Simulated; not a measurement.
# Ti2O4, r2SCANh: a self-consistent calculation at fixed positions

Program: an electronic-structure code (development build), plane waves with its own PAW datasets. The cell is strained, with displaced atoms. It was generated, and needn't be a real material.

## Input

Lengths are in Å, energies in eV and positions fractional. Keys for the starting density, mixing and convergence are left out.

```yaml
crystal:
  lattice:
    - [-1.856203, 1.94734721, 4.77062353]
    - [1.82153198, -1.80325346, 4.69956876]
    - [1.8528641, 1.79991456, -4.71334967]
  atoms:
    - { symbol: Ti, position: [0.00159299, 0.00014063, 0.00145231], spin: 1.0 }
    - { symbol: Ti, position: [0.7457555, 0.242448, 0.49278526], spin: 1.0 }
    - { symbol: O, position: [0.18339295, 0.18277454, 0.01223869] }
    - { symbol: O, position: [0.92297749, 0.42980075, 0.49460217] }
    - { symbol: O, position: [0.57234242, 0.06800573, 0.49387797] }
    - { symbol: O, position: [0.82255359, 0.82072087, 0.00101407] }
kpoints:
  mp_grid: { grid: [3, 3, 4], shift: [0, 0, 0] }
magnetization:
  spin_polarized: true
scf:
  occupations: { method: fermi_dirac }
hamiltonian:
  pseudopotentials: { kind: paw }
  xc: r2scanh
basis:
  ecutwfc: 500
```

## Result

The hybrid ran on the mesh above. Its free energy and density were then corrected to a 5×5×7 mesh, by adding the change that an r2SCAN run showed between the two meshes.

- Free energy: -7286.0199 eV per cell, -1214.3367 eV per atom (its zero depends on the PAW datasets)
- Valence electrons: 48
- k-points at the start of the run: 19
- Spin: collinear, with every site's spin moment under 0.01 μB

Electrons near each atom are the smooth valence density's integral over a sphere (radii in Å: Ti 1.40, O 0.95). The spheres may overlap, only waves up to 11 Å⁻¹ are summed, and the values aren't ionic charges.

| Atom | Electrons |
|---|---|
| Ti 1 | 13.19 |
| Ti 2 | 13.20 |
| O 3 | 5.99 |
| O 4 | 5.97 |
| O 5 | 6.00 |
| O 6 | 5.99 |

Long-wave Fourier components of the smooth valence density, as its integral over the cell times exp(-iG·r), in electrons:

| h k l | d, Å | Re | Im |
|---|---|---|---|
| 1 1 -1 | 4.733 | 0.00 | -0.46 |
| 1 0 0 | 3.520 | 11.9 | 12.3 |
| 0 1 -1 | 3.447 | 12.4 | 12.2 |
| 1 0 -1 | 3.434 | 12.0 | -12.2 |
| 0 1 0 | 3.417 | 12.3 | -12.0 |
| 1 -1 0 | 2.625 | 0.01 | -0.04 |
| 0 0 1 | 2.621 | 0.00 | -0.98 |
| 2 1 -1 | 2.450 | -1.33 | 1.71 |
| 2 1 -2 | 2.403 | -2.04 | -1.99 |
| 1 2 -1 | 2.385 | -2.14 | -1.67 |
| 1 2 -2 | 2.378 | -1.16 | 1.33 |
| 2 2 -2 | 2.367 | 7.85 | 0.32 |
| 2 0 -1 | 2.322 | 2.50 | 0.00 |
| 1 1 0 | 2.309 | 2.04 | 0.41 |

This state isn't known to be the ground state. A hybrid can settle in a wrong state on a partly filled d or f shell, so these values are doubtful.
